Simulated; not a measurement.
# F6ZrV, PBE: a self-consistent calculation at fixed positions

Program: an electronic-structure code (development build), plane waves with its own PAW datasets. The cell is disordered. It was generated, and needn't be a real material.

## Input

Lengths are in Å, energies in eV and positions fractional. Keys for the starting density, mixing and convergence are left out.

```yaml
crystal:
  lattice:
    - [5.63395, 0.029063, 0.482046]
    - [0.051479, 5.730385, 0.582959]
    - [0.302298, 0.42942, 4.758163]
  atoms:
    - { symbol: F, position: [0.207439, 0.397052, 0.500786] }
    - { symbol: F, position: [0.523832, 0.576204, 0.478448] }
    - { symbol: F, position: [0.302092, 0.81421, 0.274858] }
    - { symbol: F, position: [0.934159, 0.513675, 0.274377] }
    - { symbol: F, position: [0.272307, 0.505936, 0.867708] }
    - { symbol: F, position: [0.068589, 0.072179, 0.122792] }
    - { symbol: Zr, position: [0.876226, 0.818885, 0.714563] }
    - { symbol: V, position: [0.588735, 0.21988, 0.161491] }
kpoints:
  mp_grid: { grid: [3, 3, 4], shift: [0.5, 0.0, 0.0] }
magnetization:
  spin_polarized: false
scf:
  occupations: { method: fermi_dirac }
  lower_state_search: "off"
hamiltonian:
  pseudopotentials: { kind: paw }
  xc: pbe
basis:
  ecutwfc: 420
```

## Result

- Free energy: -11930.9744 eV per cell, -1491.3718 eV per atom (its zero depends on the PAW datasets)
- Energy extrapolated to zero smearing: -11930.7095 eV per cell
- Valence electrons: 67
- k-points at the start of the run: 19
- Spin: not polarised

Electrons near each atom are the smooth valence density's integral over a sphere (radii in Å: F 0.96, Zr 1.40, V 1.40). The spheres may overlap, only waves up to 11 Å⁻¹ are summed, and the values aren't ionic charges.

| Atom | Electrons |
|---|---|
| F 1 | 6.47 |
| F 2 | 6.49 |
| F 3 | 6.49 |
| F 4 | 6.50 |
| F 5 | 6.49 |
| F 6 | 6.52 |
| Zr 7 | 9.29 |
| V 8 | 11.16 |

Long-wave Fourier components of the smooth valence density, as its integral over the cell times exp(-iG·r), in electrons:

| h k l | d, Å | Re | Im |
|---|---|---|---|
| 0 1 0 | 5.655 | -9.93 | 0.53 |
| 1 0 0 | 5.592 | 1.44 | -6.20 |
| 0 0 1 | 4.649 | -2.15 | -13.9 |
| 1 -1 0 | 3.988 | 3.62 | 1.08 |
| 0 1 1 | 3.979 | 0.97 | -10.7 |
| 1 1 0 | 3.965 | 4.75 | 11.2 |
| 1 0 1 | 3.864 | 0.80 | 5.50 |
| 1 1 1 | 3.446 | -6.86 | -1.70 |
| 1 0 -1 | 3.342 | 2.80 | -2.89 |
| 0 1 -1 | 3.298 | 18.7 | -4.94 |
| 1 -1 -1 | 3.071 | 4.46 | -21.5 |
| 1 -1 1 | 2.984 | -15.2 | 10.8 |
| 0 2 0 | 2.827 | 3.68 | 0.21 |
| 2 0 0 | 2.796 | 1.71 | -1.49 |

This state isn't known to be the ground state.
